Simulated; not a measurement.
# LuKS2, PBE: a self-consistent calculation at fixed positions

Program: an electronic-structure code (development build), plane waves with its own PAW datasets. The cell is strained, with displaced atoms. It was generated, and needn't be a real material.

## Input

Lengths are in Å, energies in eV and positions fractional. Keys for the starting density, mixing and convergence are left out.

```yaml
crystal:
  lattice:
    - [4.048679, 0.008622, 0.000751]
    - [-2.016872, 3.348785, 0.049806]
    - [-2.020464, 1.22036, 7.359854]
  atoms:
    - { symbol: Lu, position: [0.519655, 0.527833, 0.49215] }
    - { symbol: K, position: [0.990122, 0.003174, 0.004288] }
    - { symbol: S, position: [0.235447, 0.771111, 0.696862] }
    - { symbol: S, position: [0.784003, 0.236462, 0.302244] }
kpoints:
  mp_grid: { grid: [5, 6, 3], shift: [0.0, 0.0, 0.5] }
magnetization:
  spin_polarized: true
scf:
  occupations: { method: gaussian, width: 0.0152 }
hamiltonian:
  pseudopotentials: { kind: paw }
  xc: pbe
basis:
  ecutwfc: 420
```

## Result

- Free energy: -18081.6600 eV per cell, -4520.4150 eV per atom (its zero depends on the PAW datasets)
- Energy extrapolated to zero smearing: -18081.6600 eV per cell
- Valence electrons: 46
- k-points at the start of the run: 46
- Spin: collinear, with every site's spin moment under 0.01 μB

Electrons near each atom are the smooth valence density's integral over a sphere (radii in Å: Lu 1.40, K 1.40, S 1.32). The spheres may overlap, only waves up to 11 Å⁻¹ are summed, and the values aren't ionic charges.

| Atom | Electrons |
|---|---|
| Lu 1 | 22.85 |
| K 2 | 7.87 |
| S 3 | 5.39 |
| S 4 | 5.46 |

Long-wave Fourier components of the smooth valence density, as its integral over the cell times exp(-iG·r), in electrons:

| h k l | d, Å | Re | Im |
|---|---|---|---|
| 0 0 1 | 7.341 | -18.6 | -1.33 |
| 0 0 2 | 3.671 | 19.1 | 1.52 |
| 1 0 0 | 3.438 | -11.6 | 2.57 |
| 1 -1 -1 | 3.425 | -12.3 | 0.55 |
| 0 1 0 | 3.299 | -11.6 | 3.01 |
| 1 0 -1 | 3.297 | 17.1 | -2.23 |
| 1 -1 0 | 3.286 | 17.4 | 1.61 |
| 0 1 1 | 3.233 | 17.2 | -2.38 |
| 1 0 1 | 2.958 | 26.7 | -1.36 |
| 1 -1 -2 | 2.949 | 26.8 | -0.34 |
| 0 1 -1 | 2.826 | 25.2 | -3.75 |
| 1 0 -2 | 2.707 | -9.03 | 3.94 |
| 0 1 2 | 2.706 | -9.23 | 0.87 |
| 1 -1 1 | 2.701 | -9.02 | -1.45 |

This state isn't known to be the ground state.
